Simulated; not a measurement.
# Ba2Si4, a composed functional: a self-consistent calculation at fixed positions

Program: an electronic-structure code (development build), plane waves with its own PAW datasets. The cell is a known structure type with other elements put in, at an estimated volume. It was generated, and needn't be a real material.

## Input

Lengths are in Å, energies in eV and positions fractional. Keys for the starting density, mixing and convergence are left out.

```yaml
crystal:
  lattice:
    - [0.0, 4.623282, 0.0]
    - [4.623282, 0.0, 0.0]
    - [2.311641, 2.311641, -7.161468]
  atoms:
    - { symbol: Ba, position: [0.0, 0.0, 0.0] }
    - { symbol: Ba, position: [0.75, 0.25, 0.5] }
    - { symbol: Si, position: [0.415, 0.415, 0.17] }
    - { symbol: Si, position: [0.165, 0.665, 0.67] }
    - { symbol: Si, position: [0.335, 0.835, 0.33] }
    - { symbol: Si, position: [0.585, 0.585, 0.83] }
kpoints:
  mp_grid: { grid: [3, 3, 2], shift: [0, 0, 0] }
magnetization:
  spin_polarized: false
scf:
  occupations: { method: fermi_dirac, width: 0.0119 }
hamiltonian:
  pseudopotentials: { kind: paw }
  xc:
    exchange: pbe
    correlation: pbe
    exx: { coeff: 0.238, omega: 0.199 }
basis:
  ecutwfc: 420
```

## Result

The hybrid ran on the mesh above. Its free energy and density were then corrected to a 4×4×3 mesh, by adding the change that a PBE run showed between the two meshes.

- Free energy: -14455.1669 eV per cell, -2409.1945 eV per atom (its zero depends on the PAW datasets)
- Valence electrons: 36
- k-points at the start of the run: 8
- Spin: not polarised

Electrons near each atom are the smooth valence density's integral over a sphere (radii in Å: Ba 1.40, Si 1.40). The spheres may overlap, only waves up to 11 Å⁻¹ are summed, and the values aren't ionic charges.

| Atom | Electrons |
|---|---|
| Ba 1 | 7.42 |
| Ba 2 | 7.42 |
| Si 3 | 3.23 |
| Si 4 | 3.23 |
| Si 5 | 3.23 |
| Si 6 | 3.23 |

Long-wave Fourier components of the smooth valence density, as the integral over the cell of the density times exp(-iG·r), in electrons:

| h k l | d, Å | Re | Im |
|---|---|---|---|
| 0 1 0 | 4.400 | 1.97 | -1.97 |
| 0 1 1 | 4.400 | 1.98 | 1.98 |
| 1 0 0 | 4.400 | 1.97 | 1.97 |
| 1 0 1 | 4.400 | 1.98 | -1.98 |
| 0 0 2 | 3.581 | 5.49 | 0.00 |
| 0 1 2 | 3.321 | 4.08 | -4.08 |
| 0 1 -1 | 3.321 | 4.06 | 4.06 |
| 1 0 2 | 3.321 | 4.08 | 4.08 |
| 1 0 -1 | 3.321 | 4.06 | -4.06 |
| 1 1 0 | 2.974 | 8.65 | 0.00 |
| 1 1 2 | 2.974 | 8.66 | 0.00 |
| 1 -1 1 | 2.974 | 8.65 | 0.00 |
| 1 -1 -1 | 2.974 | 8.65 | 0.00 |
| 0 1 3 | 2.435 | 2.90 | 2.90 |

This state isn't known to be the ground state.
